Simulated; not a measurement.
# SrFe2As2, r2SCANh: a self-consistent calculation at fixed positions

Program: an electronic-structure code (development build), plane waves with its own PAW datasets. The cell matches entry 9016374 of the Crystallography Open Database, at 0.979 times its volume per atom.

## Input

Lengths are in Å, energies in eV and positions fractional. Keys for the starting density, mixing and convergence are left out.

```yaml
crystal:
  lattice:
    - [-1.94848979, 1.94848979, 6.13916039]
    - [1.94848979, -1.94848979, 6.13916039]
    - [1.94848979, 1.94848979, -6.13916039]
  atoms:
    - { symbol: Sr, position: [0.0, 0.0, 0.0] }
    - { symbol: Fe, position: [0.25, 0.75, 0.5], spin: 4.0 }
    - { symbol: Fe, position: [0.75, 0.25, 0.5], spin: -4.0 }
    - { symbol: As, position: [0.36, 0.36, 0.0] }
    - { symbol: As, position: [0.64, 0.64, 0.0] }
kpoints:
  mp_grid: { grid: [3, 3, 4], shift: [0, 0, 0] }
magnetization:
  spin_polarized: true
scf:
  occupations: { method: fermi_dirac }
hamiltonian:
  pseudopotentials: { kind: paw }
  xc: r2scanh
basis:
  ecutwfc: 500
```

## Result

The hybrid ran on the mesh above. Its free energy and density were then corrected to a 5×5×6 mesh, by adding the change that an r2SCAN run showed between the two meshes.

- Free energy: -22255.9909 eV per cell, -4451.1982 eV per atom (its zero depends on the PAW datasets)
- Valence electrons: 72
- k-points at the start of the run: 14
- Spin: collinear
- Total spin moment of the cell: about -0.1 μB

Electrons near each atom are the smooth valence density's integral over a sphere (radii in Å: Sr 1.40, Fe 1.40, As 1.40). The spheres may overlap, only waves up to 11 Å⁻¹ are summed, and the values aren't ionic charges. The spin moments are the program's own, from other spheres that don't overlap.

| Atom | Electrons | Spin moment, μB |
|---|---|---|
| Sr 1 | 8.06 | 0.01 |
| Fe 2 | 15.88 | 2.70 |
| Fe 3 | 15.84 | -2.87 |
| As 4 | 14.53 | -0.02 |
| As 5 | 14.53 | -0.02 |

Long-wave Fourier components of the smooth valence density, as its integral over the cell times exp(-iG·r), in electrons:

| h k l | d, Å | Re | Im |
|---|---|---|---|
| 1 1 -1 | 6.139 | -26.3 | 0.00 |
| 1 0 -1 | 3.714 | -8.89 | 0.03 |
| 0 1 0 | 3.714 | -8.88 | 0.03 |
| 0 1 -1 | 3.714 | -8.89 | -0.03 |
| 1 0 0 | 3.714 | -8.88 | -0.03 |
| 2 2 -2 | 3.070 | 8.64 | 0.00 |
| 1 2 -2 | 2.822 | 21.2 | 0.00 |
| 1 2 -1 | 2.822 | 21.2 | -0.01 |
| 2 1 -2 | 2.822 | 21.2 | 0.00 |
| 2 1 -1 | 2.822 | 21.2 | 0.01 |
| 1 -1 0 | 2.756 | 1.52 | -0.01 |
| 0 0 1 | 2.756 | 1.52 | 0.00 |
| 0 2 -1 | 2.514 | 20.7 | 0.00 |
| 1 1 -2 | 2.514 | 20.7 | 0.00 |

This state isn't known to be the ground state.
